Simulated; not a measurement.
# GePtSc, r2SCAN: a self-consistent calculation at fixed positions

Program: an electronic-structure code (development build), plane waves with its own PAW datasets. The cell is a known structure type with other elements put in, at an estimated volume. It was generated, and needn't be a real material.

## Input

Lengths are in Å, energies in eV and positions fractional. Keys for the starting density, mixing and convergence are left out.

```yaml
crystal:
  lattice:
    - [0.0, 3.035299, 3.035299]
    - [3.035299, 0.0, 3.035299]
    - [3.035299, 3.035299, 0.0]
  atoms:
    - { symbol: Ge, position: [0.0, 0.0, 0.0] }
    - { symbol: Pt, position: [0.75, 0.75, 0.75] }
    - { symbol: Sc, position: [0.5, 0.5, 0.5] }
kpoints:
  mp_grid: { grid: [5, 5, 5], shift: [0.0, 0.0, 0.0] }
magnetization:
  spin_polarized: false
scf:
  occupations: { method: tetrahedron }
  lower_state_search: "off"
hamiltonian:
  pseudopotentials: { kind: paw }
  xc: r2scan
basis:
  ecutwfc: 500
```

## Result

- Free energy: -18983.4145 eV per cell, -6327.8048 eV per atom (its zero depends on the PAW datasets)
- Valence electrons: 43
- k-points at the start of the run: 10
- Spin: not polarised

Electrons near each atom are the smooth valence density's integral over a sphere (radii in Å: Ge 1.40, Pt 1.40, Sc 1.40). The spheres may overlap, only waves up to 11 Å⁻¹ are summed, and the values aren't ionic charges.

| Atom | Electrons |
|---|---|
| Ge 1 | 13.08 |
| Pt 2 | 17.37 |
| Sc 3 | 9.72 |

Long-wave Fourier components of the smooth valence density, as the integral over the cell of the density times exp(-iG·r), in electrons:

| h k l | d, Å | Re | Im |
|---|---|---|---|
| 0 1 0 | 3.505 | 3.39 | 12.4 |
| 1 0 0 | 3.505 | 3.39 | 12.4 |
| 0 0 1 | 3.505 | 3.39 | 12.4 |
| 1 1 1 | 3.505 | 3.39 | -12.4 |
| 0 1 1 | 3.035 | 5.08 | 0.00 |
| 1 0 1 | 3.035 | 5.08 | 0.00 |
| 1 1 0 | 3.035 | 5.08 | 0.00 |
| 0 1 -1 | 2.146 | 19.3 | 0.00 |
| 1 0 -1 | 2.146 | 19.3 | 0.00 |
| 1 -1 0 | 2.146 | 19.3 | 0.00 |
| 1 2 1 | 2.146 | 19.3 | 0.00 |
| 2 1 1 | 2.146 | 19.3 | 0.00 |
| 1 1 2 | 2.146 | 19.3 | 0.00 |
| 0 2 1 | 1.830 | 3.19 | -5.27 |

This state isn't known to be the ground state.
